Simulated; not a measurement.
# Ga8Sr4, a composed functional: a self-consistent calculation at fixed positions

Program: an electronic-structure code (development build), plane waves with its own PAW datasets. The cell is a known structure type with other elements put in, at an estimated volume, with no exact symmetry. It was generated, and needn't be a real material.

## Input

Lengths are in Å, energies in eV and positions fractional. Keys for the starting density, mixing and convergence are left out.

```yaml
crystal:
  lattice:
    - [4.48432595, 0.06965643, -0.1332159]
    - [-2.18183945, 3.98189336, 0.17936125]
    - [-0.54620763, 0.53382777, 19.27960238]
  atoms:
    - { symbol: Ga, position: [0.343695, 0.641927, 0.16044] }
    - { symbol: Ga, position: [0.665026, 0.351839, 0.672737] }
    - { symbol: Ga, position: [0.323897, 0.661084, 0.339784] }
    - { symbol: Ga, position: [0.651108, 0.34931, 0.838756] }
    - { symbol: Sr, position: [0.013502, 0.985421, 0.997809] }
    - { symbol: Sr, position: [0.991087, 0.977321, 0.499803] }
    - { symbol: Ga, position: [0.365491, 0.673958, 0.613] }
    - { symbol: Ga, position: [0.686932, 0.287805, 0.12628] }
    - { symbol: Ga, position: [0.333408, 0.665323, 0.883319] }
    - { symbol: Ga, position: [0.660536, 0.323485, 0.388479] }
    - { symbol: Sr, position: [0.006178, 0.970977, 0.256642] }
    - { symbol: Sr, position: [0.982411, 0.969276, 0.752354] }
kpoints:
  mp_grid: { grid: [5, 5, 1], shift: [0.5, 0.0, 0.5] }
magnetization:
  spin_polarized: false
scf:
  occupations: { method: fermi_dirac, width: 0.0171 }
  lower_state_search: "off"
hamiltonian:
  pseudopotentials: { kind: paw }
  xc: { exchange: { slater: 0.76, pbe: 0.24 }, correlation: pbe }
basis:
  ecutwfc: 420
```

## Result

- Free energy: -43337.1462 eV per cell, -3611.4289 eV per atom (its zero depends on the PAW datasets)
- Energy extrapolated to zero smearing: -43337.1406 eV per cell
- Valence electrons: 144
- k-points at the start of the run: 13
- Spin: not polarised

Electrons near each atom are the smooth valence density's integral over a sphere (radii in Å: Ga 1.40, Sr 1.40). The spheres may overlap, only waves up to 11 Å⁻¹ are summed, and the values aren't ionic charges.

| Atom | Electrons |
|---|---|
| Ga 1 | 11.86 |
| Ga 2 | 11.87 |
| Ga 3 | 11.87 |
| Ga 4 | 11.88 |
| Sr 5 | 7.91 |
| Sr 6 | 7.92 |
| Ga 7 | 11.80 |
| Ga 8 | 11.84 |
| Ga 9 | 11.84 |
| Ga 10 | 11.81 |
| Sr 11 | 8.09 |
| Sr 12 | 8.09 |

Long-wave Fourier components of the smooth valence density, as its integral over the cell times exp(-iG·r), in electrons:

| h k l | d, Å | Re | Im |
|---|---|---|---|
| 0 0 1 | 19.231 | -0.49 | 0.20 |
| 0 0 2 | 9.616 | -18.2 | 2.12 |
| 0 0 3 | 6.410 | -2.65 | -1.48 |
| 0 0 4 | 4.808 | -39.9 | 3.49 |
| 0 1 0 | 4.010 | -17.4 | 2.66 |
| 0 1 1 | 3.972 | 4.00 | -3.92 |
| 1 0 0 | 3.965 | -19.1 | 1.30 |
| 1 0 -1 | 3.902 | 8.70 | 1.49 |
| 0 1 -1 | 3.882 | -2.99 | 0.70 |
| 1 0 1 | 3.865 | -6.17 | -3.41 |
| 1 -1 0 | 3.856 | -14.6 | -0.28 |
| 0 0 5 | 3.846 | -0.79 | 4.57 |
| 1 -1 -1 | 3.839 | -10.8 | -3.40 |
| 0 1 2 | 3.779 | 8.32 | 0.01 |

This state isn't known to be the ground state.
